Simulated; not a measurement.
# Cu7Sb4Mg4, r2SCAN: a self-consistent calculation at fixed positions

Program: an electronic-structure code (development build), plane waves with its own PAW datasets. The system is an isolated atom, molecule or cluster in a periodic box.

## Input

Lengths are in Å, energies in eV and positions fractional. Keys for the starting density, mixing and convergence are left out.

```yaml
crystal:
  lattice:
    - [15.881928, 0.0, 0.0]
    - [0.0, 15.881928, 0.0]
    - [0.0, 0.0, 15.881928]
  atoms:
    - { symbol: Cu, position: [0.5, 0.5, 0.5] }
    - { symbol: Sb, position: [0.595082416, 0.404917584, 0.595082416] }
    - { symbol: Mg, position: [0.404917584, 0.404917584, 0.595082416] }
    - { symbol: Sb, position: [0.404917584, 0.595082416, 0.595082416] }
    - { symbol: Mg, position: [0.404917584, 0.595082416, 0.404917584] }
    - { symbol: Mg, position: [0.595082416, 0.595082416, 0.595082416] }
    - { symbol: Mg, position: [0.595082416, 0.404917584, 0.404917584] }
    - { symbol: Sb, position: [0.595082416, 0.595082416, 0.404917584] }
    - { symbol: Sb, position: [0.404917584, 0.404917584, 0.404917584] }
    - { symbol: Cu, position: [0.309835169, 0.5, 0.690164831] }
    - { symbol: Cu, position: [0.5, 0.690164831, 0.309835169] }
    - { symbol: Cu, position: [0.5, 0.690164831, 0.690164831] }
    - { symbol: Cu, position: [0.5, 0.309835169, 0.690164831] }
    - { symbol: Cu, position: [0.309835169, 0.309835169, 0.5] }
    - { symbol: Cu, position: [0.5, 0.309835169, 0.309835169] }
kpoints:
  mp_grid: { grid: [1, 1, 1], shift: [0.0, 0.0, 0.0] }
magnetization:
  spin_polarized: false
scf:
  occupations: { method: fermi_dirac }
  lower_state_search: "off"
hamiltonian:
  pseudopotentials: { kind: paw }
  xc: r2scan
basis:
  ecutwfc: 500
```

## Result

- Free energy: -80105.3889 eV per cell, -5340.3593 eV per atom (its zero depends on the PAW datasets)
- Energy extrapolated to zero smearing: -80105.2567 eV per cell
- Valence electrons: 233
- k-points at the start of the run: 1
- Spin: not polarised

Electrons near each atom are the smooth valence density's integral over a sphere (radii in Å: Cu 1.40, Sb 1.40, Mg 1.40). The spheres may overlap, only waves up to 11 Å⁻¹ are summed, and the values aren't ionic charges.

| Atom | Electrons |
|---|---|
| Cu 1 | 18.89 |
| Sb 2 | 13.12 |
| Mg 3 | 8.99 |
| Sb 4 | 13.16 |
| Mg 5 | 8.81 |
| Mg 6 | 8.82 |
| Mg 7 | 8.82 |
| Sb 8 | 13.12 |
| Sb 9 | 13.16 |
| Cu 10 | 18.15 |
| Cu 11 | 18.16 |
| Cu 12 | 18.16 |
| Cu 13 | 18.15 |
| Cu 14 | 18.15 |
| Cu 15 | 18.16 |

Long-wave Fourier components of the smooth valence density, as its integral over the cell times exp(-iG·r), in electrons:

| h k l | d, Å | Re | Im |
|---|---|---|---|
| 0 0 1 | 15.882 | -153 | 17.4 |
| 0 1 0 | 15.882 | -153 | -17.4 |
| 1 0 0 | 15.882 | -189 | -34.8 |
| 0 1 1 | 11.230 | 108 | 0.00 |
| 0 1 -1 | 11.230 | 108 | 34.5 |
| 1 0 1 | 11.230 | 137 | 17.2 |
| 1 0 -1 | 11.230 | 105 | 29.9 |
| 1 1 0 | 11.230 | 105 | 29.9 |
| 1 -1 0 | 11.230 | 137 | 17.2 |
| 1 1 1 | 9.169 | -86.4 | -9.21 |
| 1 1 -1 | 9.169 | -54.7 | -28.6 |
| 1 -1 1 | 9.169 | -118 | -3.37 |
| 1 -1 -1 | 9.169 | -86.4 | -9.21 |
| 0 0 2 | 7.941 | 4.04 | -12.6 |

This state isn't known to be the ground state.
